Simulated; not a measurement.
# BiGeHf2S2, r2SCAN: a self-consistent calculation at fixed positions

Program: an electronic-structure code (development build), plane waves with its own PAW datasets. The cell is a crystal's, with a point defect. It was generated, and needn't be a real material.

## Input

Lengths are in Å, energies in eV and positions fractional. Keys for the starting density, mixing and convergence are left out.

```yaml
crystal:
  lattice:
    - [3.749365, -0.037516, -0.058056]
    - [-0.037516, 3.930367, -0.022254]
    - [-0.127691, -0.048946, 8.112088]
  atoms:
    - { symbol: Bi, position: [0.999239, 0.004903, 0.978894] }
    - { symbol: Ge, position: [0.465685, 0.46835, 0.974523] }
    - { symbol: Hf, position: [0.082683, 0.469696, 0.299409] }
    - { symbol: Hf, position: [0.483423, 0.968092, 0.726108] }
    - { symbol: S, position: [0.981568, 0.485934, 0.625856] }
    - { symbol: S, position: [0.509785, 0.053078, 0.386646] }
kpoints:
  mp_grid: { grid: [5, 5, 3], shift: [0.0, 0.0, 0.5] }
magnetization:
  spin_polarized: true
scf:
  occupations: { method: fermi_dirac }
hamiltonian:
  pseudopotentials: { kind: paw }
  xc: r2scan
total_charge: -1
basis:
  ecutwfc: 500
```

## Result

- Free energy: -49979.0976 eV per cell, -8329.8496 eV per atom (its zero depends on the PAW datasets)
- Energy extrapolated to zero smearing: -49979.0364 eV per cell
- Valence electrons: 94
- k-points at the start of the run: 38
- Spin: collinear, with every site's spin moment under 0.01 μB

Electrons near each atom are the smooth valence density's integral over a sphere (radii in Å: Bi 1.40, Ge 1.40, Hf 1.40, S 1.32). The spheres may overlap, only waves up to 11 Å⁻¹ are summed, and the values aren't ionic charges.

| Atom | Electrons |
|---|---|
| Bi 1 | 13.37 |
| Ge 2 | 13.43 |
| Hf 3 | 23.98 |
| Hf 4 | 24.10 |
| S 5 | 5.49 |
| S 6 | 5.56 |

Long-wave Fourier components of the smooth valence density, as its integral over the cell times exp(-iG·r), in electrons:

| h k l | d, Å | Re | Im |
|---|---|---|---|
| 0 0 1 | 8.109 | 7.56 | 5.09 |
| 0 0 2 | 4.054 | -15.0 | 12.1 |
| 0 1 0 | 3.930 | -1.02 | -3.88 |
| 1 0 0 | 3.747 | -3.52 | -13.5 |
| 0 1 -1 | 3.553 | 9.32 | -32.4 |
| 0 1 1 | 3.519 | -5.59 | 30.8 |
| 1 0 -1 | 3.443 | 3.63 | 30.7 |
| 1 0 1 | 3.362 | -9.91 | -29.2 |
| 0 1 -2 | 2.839 | -7.67 | 7.90 |
| 0 1 2 | 2.805 | 0.47 | -13.3 |
| 1 0 -2 | 2.796 | -2.89 | -0.98 |
| 1 -1 0 | 2.739 | -16.5 | 12.0 |
| 1 0 2 | 2.710 | 6.93 | 13.9 |
| 0 0 3 | 2.703 | 37.0 | 1.64 |

This state isn't known to be the ground state.
